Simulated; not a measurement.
# P2K6, r2SCANh: a self-consistent calculation at fixed positions

Program: an electronic-structure code (development build), plane waves with its own PAW datasets. The cell is a known structure type with other elements put in, at an estimated volume. It was generated, and needn't be a real material.

## Input

Lengths are in Å, energies in eV and positions fractional. Keys for the starting density, mixing and convergence are left out.

```yaml
crystal:
  lattice:
    - [5.724377, 0.0, 0.0]
    - [-2.862189, 4.95746, 0.0]
    - [0.0, 0.0, 10.149136]
  atoms:
    - { symbol: P, position: [0.3333, 0.6667, 0.25] }
    - { symbol: P, position: [0.6666, 0.3333, 0.75] }
    - { symbol: K, position: [0.0, 0.0, 0.25] }
    - { symbol: K, position: [0.0, 0.0, 0.75] }
    - { symbol: K, position: [0.3333, 0.6667, 0.5833] }
    - { symbol: K, position: [0.6666, 0.3333, 0.0833] }
    - { symbol: K, position: [0.3333, 0.6667, 0.9167] }
    - { symbol: K, position: [0.6667, 0.3334, 0.4167] }
kpoints:
  mp_grid: { grid: [2, 2, 1], shift: [0, 0, 0] }
magnetization:
  spin_polarized: false
scf:
  occupations: { method: cold, width: 0.1609 }
hamiltonian:
  pseudopotentials: { kind: paw }
  xc: r2scanh
basis:
  ecutwfc: 500
```

## Result

The hybrid ran on the mesh above. Its free energy and density were then corrected to a 4×4×2 mesh, by adding the change that an r2SCAN run showed between the two meshes.

- Free energy: -10775.5504 eV per cell, -1346.9438 eV per atom (its zero depends on the PAW datasets)
- Valence electrons: 64
- k-points at the start of the run: 4
- Spin: not polarised

Electrons near each atom are the smooth valence density's integral over a sphere (radii in Å: P 1.39, K 1.40). The spheres may overlap, only waves up to 11 Å⁻¹ are summed, and the values aren't ionic charges.

| Atom | Electrons |
|---|---|
| P 1 | 4.21 |
| P 2 | 4.21 |
| K 3 | 7.86 |
| K 4 | 7.86 |
| K 5 | 7.83 |
| K 6 | 7.83 |
| K 7 | 7.83 |
| K 8 | 7.83 |

Long-wave Fourier components of the smooth valence density, as its integral over the cell times exp(-iG·r), in electrons:

| h k l | d, Å | Re | Im |
|---|---|---|---|
| 0 0 2 | 5.075 | -8.11 | 0.00 |
| 0 1 0 | 4.957 | -3.98 | 0.00 |
| 1 -1 0 | 4.957 | -3.99 | -0.01 |
| 1 0 0 | 4.957 | -3.98 | 0.00 |
| 0 1 1 | 4.455 | -5.30 | 0.00 |
| 0 1 -1 | 4.455 | 5.30 | 0.00 |
| 1 -1 1 | 4.455 | -5.30 | 0.00 |
| 1 -1 -1 | 4.455 | 5.30 | 0.00 |
| 1 0 1 | 4.455 | 5.30 | 0.00 |
| 1 0 -1 | 4.455 | -5.30 | 0.00 |
| 0 1 2 | 3.546 | -14.9 | 0.00 |
| 0 1 -2 | 3.546 | -14.9 | 0.00 |
| 1 -1 2 | 3.546 | -14.9 | 0.00 |
| 1 -1 -2 | 3.546 | -14.9 | 0.00 |

This state isn't known to be the ground state.
